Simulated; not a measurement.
# SiLiPt, PBE: a self-consistent calculation at fixed positions

Program: an electronic-structure code (development build), plane waves with its own PAW datasets. The cell is a known structure type with other elements put in, then strained and with its atoms displaced. It was generated, and needn't be a real material.

## Input

Lengths are in Å, energies in eV and positions fractional. Keys for the starting density, mixing and convergence are left out.

```yaml
crystal:
  lattice:
    - [-0.002988, 3.168009, 3.176612]
    - [3.018657, 0.098883, 3.074742]
    - [3.078666, 3.126148, 0.038873]
  atoms:
    - { symbol: Si, position: [0.501864, 0.497884, 0.491408] }
    - { symbol: Li, position: [0.991687, 0.996404, 0.004769] }
    - { symbol: Pt, position: [0.253933, 0.235588, 0.265023] }
kpoints:
  mp_grid: { grid: [5, 5, 5], shift: [0.0, 0.0, 0.0] }
magnetization:
  spin_polarized: false
scf:
  occupations: { method: fermi_dirac }
  lower_state_search: "off"
hamiltonian:
  pseudopotentials: { kind: paw }
  xc: pbe
basis:
  ecutwfc: 420
```

## Result

- Free energy: -13364.5605 eV per cell, -4454.8535 eV per atom (its zero depends on the PAW datasets)
- Energy extrapolated to zero smearing: -13364.5345 eV per cell
- Valence electrons: 25
- k-points at the start of the run: 63
- Spin: not polarised

Electrons near each atom are the smooth valence density's integral over a sphere (radii in Å: Si 1.40, Li 1.40, Pt 1.40). The spheres may overlap, only waves up to 11 Å⁻¹ are summed, and the values aren't ionic charges.

| Atom | Electrons |
|---|---|
| Si 1 | 3.01 |
| Li 2 | 2.81 |
| Pt 3 | 16.90 |

Long-wave Fourier components of the smooth valence density, as its integral over the cell times exp(-iG·r), in electrons:

| h k l | d, Å | Re | Im |
|---|---|---|---|
| 1 0 0 | 3.616 | 0.17 | -12.4 |
| 1 1 1 | 3.612 | 0.86 | 12.6 |
| 0 0 1 | 3.554 | -0.66 | -12.5 |
| 0 1 0 | 3.462 | 1.70 | -12.1 |
| 1 1 0 | 3.103 | -8.21 | -0.60 |
| 1 0 1 | 3.095 | -8.13 | 1.43 |
| 0 1 1 | 3.049 | -8.13 | 0.09 |
| 2 1 1 | 2.243 | 9.39 | -0.24 |
| 1 0 -1 | 2.198 | 9.11 | 0.62 |
| 1 1 2 | 2.193 | 9.05 | -0.86 |
| 1 2 1 | 2.152 | 8.83 | 0.56 |
| 1 -1 0 | 2.151 | 8.79 | -0.78 |
| 0 1 -1 | 2.143 | 8.67 | 1.39 |
| 2 1 0 | 1.899 | 1.25 | 5.92 |

This state isn't known to be the ground state.
